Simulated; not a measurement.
# IrCs2F6, r2SCAN: a self-consistent calculation at fixed positions

Program: an electronic-structure code (development build), plane waves with its own PAW datasets. The cell is strained, with displaced atoms. It was generated, and needn't be a real material.

## Input

Lengths are in Å, energies in eV and positions fractional. Keys for the starting density, mixing and convergence are left out.

```yaml
crystal:
  lattice:
    - [6.163188, -0.020571, 0.023025]
    - [-3.099409, 5.541619, 0.01774]
    - [0.018474, 0.027102, 4.96493]
  atoms:
    - { symbol: Ir, position: [0.995728, 0.000879, 0.505343] }
    - { symbol: Cs, position: [0.673119, 0.344196, 0.211137] }
    - { symbol: Cs, position: [0.330126, 0.656443, 0.802961] }
    - { symbol: F, position: [0.158849, 0.304861, 0.270401] }
    - { symbol: F, position: [0.713345, 0.870072, 0.275929] }
    - { symbol: F, position: [0.159762, 0.845927, 0.274877] }
    - { symbol: F, position: [0.295059, 0.156818, 0.715993] }
    - { symbol: F, position: [0.834022, 0.695338, 0.698872] }
    - { symbol: F, position: [0.865047, 0.155218, 0.709871] }
kpoints:
  mp_grid: { grid: [4, 3, 4], shift: [0.0, 0.0, 0.5] }
magnetization:
  spin_polarized: false
scf:
  occupations: { method: cold, width: 0.1035 }
  lower_state_search: "off"
hamiltonian:
  pseudopotentials: { kind: paw }
  xc: r2scan
basis:
  ecutwfc: 500
```

## Result

- Free energy: -28183.0279 eV per cell, -3131.4475 eV per atom (its zero depends on the PAW datasets)
- Energy extrapolated to zero smearing: -28183.0274 eV per cell
- Valence electrons: 77
- k-points at the start of the run: 24
- Spin: not polarised

Electrons near each atom are the smooth valence density's integral over a sphere (radii in Å: Ir 1.40, Cs 1.40, F 0.96). The spheres may overlap, only waves up to 11 Å⁻¹ are summed, and the values aren't ionic charges.

| Atom | Electrons |
|---|---|
| Ir 1 | 16.52 |
| Cs 2 | 6.69 |
| Cs 3 | 6.69 |
| F 4 | 6.71 |
| F 5 | 6.75 |
| F 6 | 6.69 |
| F 7 | 6.74 |
| F 8 | 6.74 |
| F 9 | 6.78 |

Long-wave Fourier components of the smooth valence density, as the integral over the cell of the density times exp(-iG·r), in electrons:

| h k l | d, Å | Re | Im |
|---|---|---|---|
| 0 1 0 | 5.531 | 18.2 | -0.76 |
| 1 -1 0 | 5.399 | 20.0 | 1.42 |
| 1 0 0 | 5.369 | 19.5 | -0.03 |
| 0 0 1 | 4.965 | -18.0 | -0.25 |
| 0 1 1 | 3.715 | -13.5 | -0.26 |
| 0 1 -1 | 3.675 | -15.7 | 0.48 |
| 1 0 1 | 3.667 | -15.6 | -1.31 |
| 1 -1 1 | 3.657 | -14.4 | 2.29 |
| 1 -1 -1 | 3.652 | -15.0 | -1.56 |
| 1 0 -1 | 3.624 | -13.7 | -1.97 |
| 1 -2 0 | 3.174 | 6.41 | 2.46 |
| 1 1 0 | 3.155 | 6.61 | 0.12 |
| 2 -1 0 | 3.082 | 6.48 | 2.25 |
| 0 2 0 | 2.765 | -7.21 | 0.35 |

This state isn't known to be the ground state.
